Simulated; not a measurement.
# F6Rb2Co, r2SCAN: a self-consistent calculation at fixed positions

Program: an electronic-structure code (development build), plane waves with its own PAW datasets. The cell is strained, with displaced atoms. It was generated, and needn't be a real material.

## Input

Lengths are in Å, energies in eV and positions fractional. Keys for the starting density, mixing and convergence are left out.

```yaml
crystal:
  lattice:
    - [-0.058248, 4.398979, 4.094922]
    - [4.386777, -0.096952, 4.133626]
    - [4.301273, 4.352178, -0.011448]
  atoms:
    - { symbol: F, position: [0.79428, 0.210318, 0.190512] }
    - { symbol: F, position: [0.185996, 0.81071, 0.195844] }
    - { symbol: F, position: [0.201466, 0.797764, 0.807844] }
    - { symbol: F, position: [0.821695, 0.215607, 0.792401] }
    - { symbol: F, position: [0.204651, 0.173808, 0.813682] }
    - { symbol: F, position: [0.818137, 0.810054, 0.191282] }
    - { symbol: Rb, position: [0.266236, 0.227475, 0.255572] }
    - { symbol: Rb, position: [0.748715, 0.740431, 0.754431] }
    - { symbol: Co, position: [0.00248, 0.995303, 0.000647], spin: 3.0 }
kpoints:
  mp_grid: { grid: [4, 4, 4], shift: [0.0, 0.5, 0.0] }
magnetization:
  spin_polarized: true
scf:
  occupations: { method: fermi_dirac }
hamiltonian:
  pseudopotentials: { kind: paw }
  xc: r2scan
basis:
  ecutwfc: 500
```

## Result

- Free energy: -16549.3361 eV per cell, -1838.8151 eV per atom (its zero depends on the PAW datasets)
- Energy extrapolated to zero smearing: -16549.3315 eV per cell
- Valence electrons: 77
- k-points at the start of the run: 32
- Spin: collinear
- Total spin moment of the cell: about 1.0 μB

Electrons near each atom are the smooth valence density's integral over a sphere (radii in Å: F 0.96, Rb 1.40, Co 1.39). The spheres may overlap, only waves up to 11 Å⁻¹ are summed, and the values aren't ionic charges. The spin moments are the program's own, from other spheres that don't overlap.

| Atom | Electrons | Spin moment, μB |
|---|---|---|
| F 1 | 6.76 | -0.02 |
| F 2 | 6.82 | 0.01 |
| F 3 | 6.80 | -0.02 |
| F 4 | 6.78 | 0.01 |
| F 5 | 6.92 | 0.07 |
| F 6 | 6.98 | 0.09 |
| Rb 7 | 7.45 | 0.00 |
| Rb 8 | 7.46 | 0.00 |
| Co 9 | 22.00 | 0.70 |

Long-wave Fourier components of the smooth valence density, as its integral over the cell times exp(-iG·r), in electrons:

| h k l | d, Å | Re | Im |
|---|---|---|---|
| 0 1 0 | 5.047 | 27.9 | 0.29 |
| 1 0 0 | 4.985 | 27.5 | -0.59 |
| 0 0 1 | 4.921 | 27.9 | 0.06 |
| 1 1 1 | 4.904 | 29.7 | -0.48 |
| 1 0 1 | 4.422 | 18.0 | -0.33 |
| 0 1 1 | 4.371 | 17.2 | -0.40 |
| 1 1 0 | 4.120 | 18.5 | -1.72 |
| 1 -1 0 | 3.161 | 14.4 | -4.11 |
| 1 1 2 | 3.059 | 15.3 | -0.30 |
| 0 1 -1 | 3.032 | 15.1 | 1.77 |
| 1 2 1 | 3.007 | 15.0 | 0.03 |
| 2 1 1 | 2.997 | 16.4 | 1.34 |
| 1 0 -1 | 2.989 | 14.6 | -0.56 |
| 1 -1 1 | 2.680 | 8.55 | -1.82 |

This state isn't known to be the ground state.
